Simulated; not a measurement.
# V2Cl2O2, PBE +U: a self-consistent calculation at fixed positions

Program: an electronic-structure code (development build), plane waves with its own PAW datasets. The cell matches entry 2106692 of the Crystallography Open Database, at 0.967 times its volume per atom.

## Input

Lengths are in Å, energies in eV and positions fractional. Keys for the starting density, mixing and convergence are left out.

```yaml
crystal:
  lattice:
    - [3.73797827, 0.0, 0.0]
    - [0.0, 3.26331437, 0.0]
    - [0.0, 0.0, 7.82206565]
  atoms:
    - { symbol: V, position: [0.0, 0.5, 0.1148], spin: 2.0 }
    - { symbol: V, position: [0.5, 0.0, 0.8852], spin: 2.0 }
    - { symbol: Cl, position: [0.0, 0.0, 0.3279] }
    - { symbol: Cl, position: [0.5, 0.5, 0.6721] }
    - { symbol: O, position: [0.0, 0.0, 0.9542] }
    - { symbol: O, position: [0.5, 0.5, 0.0458] }
kpoints:
  mp_grid: { grid: [5, 6, 3], shift: [0.0, 0.0, 0.0] }
magnetization:
  spin_polarized: true
scf:
  occupations: { method: fermi_dirac, width: 0.0376 }
hamiltonian:
  pseudopotentials: { kind: paw }
  xc: pbe
  hubbard:
    projectors: all-electron-ortho-atomic
    sites:
      - { species: V, l: d, u_eff: 1.68 }
      - { species: O, l: p, u_eff: 1.86 }
total_charge: 2
basis:
  ecutwfc: 420
```

## Result

- Free energy: -9133.9615 eV per cell, -1522.3269 eV per atom (its zero depends on the PAW datasets)
- Energy extrapolated to zero smearing: -9133.9597 eV per cell
- Valence electrons: 50
- k-points at the start of the run: 46 (the crystal's symmetry wasn't imposed)
- Spin: collinear
- Total spin moment of the cell: about 2.0 μB

Electrons near each atom are the smooth valence density's integral over a sphere (radii in Å: V 1.40, Cl 1.28, O 0.95). The spheres may overlap, only waves up to 11 Å⁻¹ are summed, and the values aren't ionic charges. The spin moments are the program's own, from other spheres that don't overlap.

| Atom | Electrons | Spin moment, μB |
|---|---|---|
| V 1 | 12.37 | 0.90 |
| V 2 | 12.37 | 0.90 |
| Cl 3 | 6.00 | -0.09 |
| Cl 4 | 6.00 | -0.09 |
| O 5 | 5.73 | -0.04 |
| O 6 | 5.73 | -0.04 |

Long-wave Fourier components of the smooth valence density, as its integral over the cell times exp(-iG·r), in electrons:

| h k l | d, Å | Re | Im |
|---|---|---|---|
| 0 0 1 | 7.822 | 22.8 | 0.00 |
| 0 0 2 | 3.911 | 5.69 | 0.00 |
| 1 0 1 | 3.373 | 0.00 | -15.8 |
| 1 0 -1 | 3.373 | 0.00 | 15.8 |
| 0 1 1 | 3.012 | 0.00 | 7.07 |
| 0 1 -1 | 3.012 | 0.00 | -7.07 |
| 1 0 2 | 2.702 | 0.00 | -5.82 |
| 1 0 -2 | 2.702 | 0.00 | 5.82 |
| 0 0 3 | 2.607 | 2.45 | 0.00 |
| 0 1 2 | 2.506 | 0.00 | 22.1 |
| 0 1 -2 | 2.506 | 0.00 | -22.1 |
| 1 1 0 | 2.458 | -1.40 | 0.00 |
| 1 -1 0 | 2.458 | -1.40 | 0.00 |
| 1 1 1 | 2.345 | -4.93 | 0.03 |

This state isn't known to be the ground state.
